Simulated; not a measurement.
# Ag2EuSi2, r2SCAN: a self-consistent calculation at fixed positions

Program: an electronic-structure code (development build), plane waves with its own PAW datasets. The cell is strained, with displaced atoms. It was generated, and needn't be a real material.

## Input

Lengths are in Å, energies in eV and positions fractional. Keys for the starting density, mixing and convergence are left out.

```yaml
crystal:
  lattice:
    - [-0.01711, 4.254643, -0.018739]
    - [4.351473, -0.01711, 0.038169]
    - [2.116198, 2.143797, -5.746251]
  atoms:
    - { symbol: Ag, position: [0.741988, 0.22496, 0.503327] }
    - { symbol: Ag, position: [0.28491, 0.721841, 0.487725] }
    - { symbol: Eu, position: [0.035725, 0.971593, 0.967039] }
    - { symbol: Si, position: [0.359526, 0.345228, 0.201204] }
    - { symbol: Si, position: [0.637356, 0.618984, 0.739894] }
kpoints:
  mp_grid: { grid: [5, 5, 3], shift: [0.5, 0.0, 0.5] }
magnetization:
  spin_polarized: false
scf:
  occupations: { method: cold, width: 0.1073 }
hamiltonian:
  pseudopotentials: { kind: paw }
  xc: r2scan
basis:
  ecutwfc: 500
```

## Result

- Free energy: -25260.0530 eV per cell, -5052.0106 eV per atom (its zero depends on the PAW datasets)
- Energy extrapolated to zero smearing: -25260.0498 eV per cell
- Valence electrons: 63
- k-points at the start of the run: 38
- Spin: not polarised

Electrons near each atom are the smooth valence density's integral over a sphere (radii in Å: Ag 1.40, Eu 1.40, Si 1.40). The spheres may overlap, only waves up to 11 Å⁻¹ are summed, and the values aren't ionic charges.

| Atom | Electrons |
|---|---|
| Ag 1 | 18.18 |
| Ag 2 | 18.17 |
| Eu 3 | 14.62 |
| Si 4 | 3.14 |
| Si 5 | 3.32 |

Long-wave Fourier components of the smooth valence density, as the integral over the cell of the density times exp(-iG·r), in electrons:

| h k l | d, Å | Re | Im |
|---|---|---|---|
| 0 0 1 | 5.755 | -19.1 | 2.08 |
| 0 1 0 | 4.094 | 8.87 | 1.79 |
| 0 1 1 | 4.046 | 9.56 | 3.85 |
| 1 0 1 | 4.002 | 11.1 | -1.01 |
| 1 0 0 | 3.979 | 4.98 | -2.34 |
| 1 -1 0 | 3.054 | -13.5 | 2.30 |
| 1 1 1 | 3.030 | -13.8 | -0.63 |
| 0 1 -1 | 2.903 | 9.64 | -0.49 |
| 0 0 2 | 2.878 | 31.0 | 4.38 |
| 1 0 2 | 2.862 | 8.82 | 2.03 |
| 0 1 2 | 2.853 | 5.70 | 4.89 |
| 1 0 -1 | 2.837 | 13.9 | -4.52 |
| 1 -1 1 | 2.719 | 31.4 | -6.84 |
| 1 1 0 | 2.688 | 31.3 | 1.46 |

This state isn't known to be the ground state. Spin polarisation was switched off, and a magnetic state may lie much lower.
